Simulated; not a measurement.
# Na3Cd2, RPBE: a self-consistent calculation at fixed positions

Program: an electronic-structure code (development build), plane waves with its own PAW datasets. The cell is a known structure type with other elements put in, at an estimated volume. It was generated, and needn't be a real material.

## Input

Lengths are in Å, energies in eV and positions fractional. Keys for the starting density, mixing and convergence are left out.

```yaml
crystal:
  lattice:
    - [8.188854, 0.0, 0.0]
    - [0.0, 6.79279, 0.0]
    - [0.0, 0.0, 5.521747]
  atoms:
    - { symbol: Na, position: [0.5, 0.0, 0.0] }
    - { symbol: Cd, position: [0.5, 0.5, 0.5] }
    - { symbol: Na, position: [0.0, 0.0, 0.5] }
    - { symbol: Cd, position: [0.5, 0.0, 0.5] }
    - { symbol: Na, position: [0.0, 0.0, 0.0] }
kpoints:
  mp_grid: { grid: [3, 3, 3], shift: [0.5, 0.0, 0.5] }
magnetization:
  spin_polarized: false
scf:
  occupations: { method: gaussian, width: 0.0142 }
  lower_state_search: "off"
hamiltonian:
  pseudopotentials: { kind: paw }
  xc: rpbe
basis:
  ecutwfc: 420
```

## Result

- Free energy: -20990.5433 eV per cell, -4198.1087 eV per atom (its zero depends on the PAW datasets)
- Energy extrapolated to zero smearing: -20990.5423 eV per cell
- Valence electrons: 67
- k-points at the start of the run: 8
- Spin: not polarised

Electrons near each atom are the smooth valence density's integral over a sphere (radii in Å: Na 1.40, Cd 1.40). The spheres may overlap, only waves up to 11 Å⁻¹ are summed, and the values aren't ionic charges.

| Atom | Electrons |
|---|---|
| Na 1 | 8.26 |
| Cd 2 | 18.59 |
| Na 3 | 8.24 |
| Cd 4 | 18.66 |
| Na 5 | 8.24 |

Long-wave Fourier components of the smooth valence density, as its integral over the cell times exp(-iG·r), in electrons:

| h k l | d, Å | Re | Im |
|---|---|---|---|
| 1 0 0 | 8.189 | -29.2 | 0.00 |
| 0 1 0 | 6.793 | 24.7 | 0.00 |
| 0 0 1 | 5.522 | -27.3 | 0.00 |
| 1 1 0 | 5.228 | 7.85 | 0.00 |
| 1 -1 0 | 5.228 | 7.85 | 0.00 |
| 1 0 1 | 4.578 | 25.7 | 0.00 |
| 1 0 -1 | 4.578 | 25.7 | 0.00 |
| 0 1 1 | 4.285 | 7.40 | 0.00 |
| 0 1 -1 | 4.285 | 7.40 | 0.00 |
| 2 0 0 | 4.094 | 53.7 | 0.00 |
| 1 1 1 | 3.796 | -7.19 | 0.00 |
| 1 1 -1 | 3.796 | -7.19 | 0.00 |
| 1 -1 1 | 3.796 | -7.19 | 0.00 |
| 1 -1 -1 | 3.796 | -7.19 | 0.00 |

This state isn't known to be the ground state.
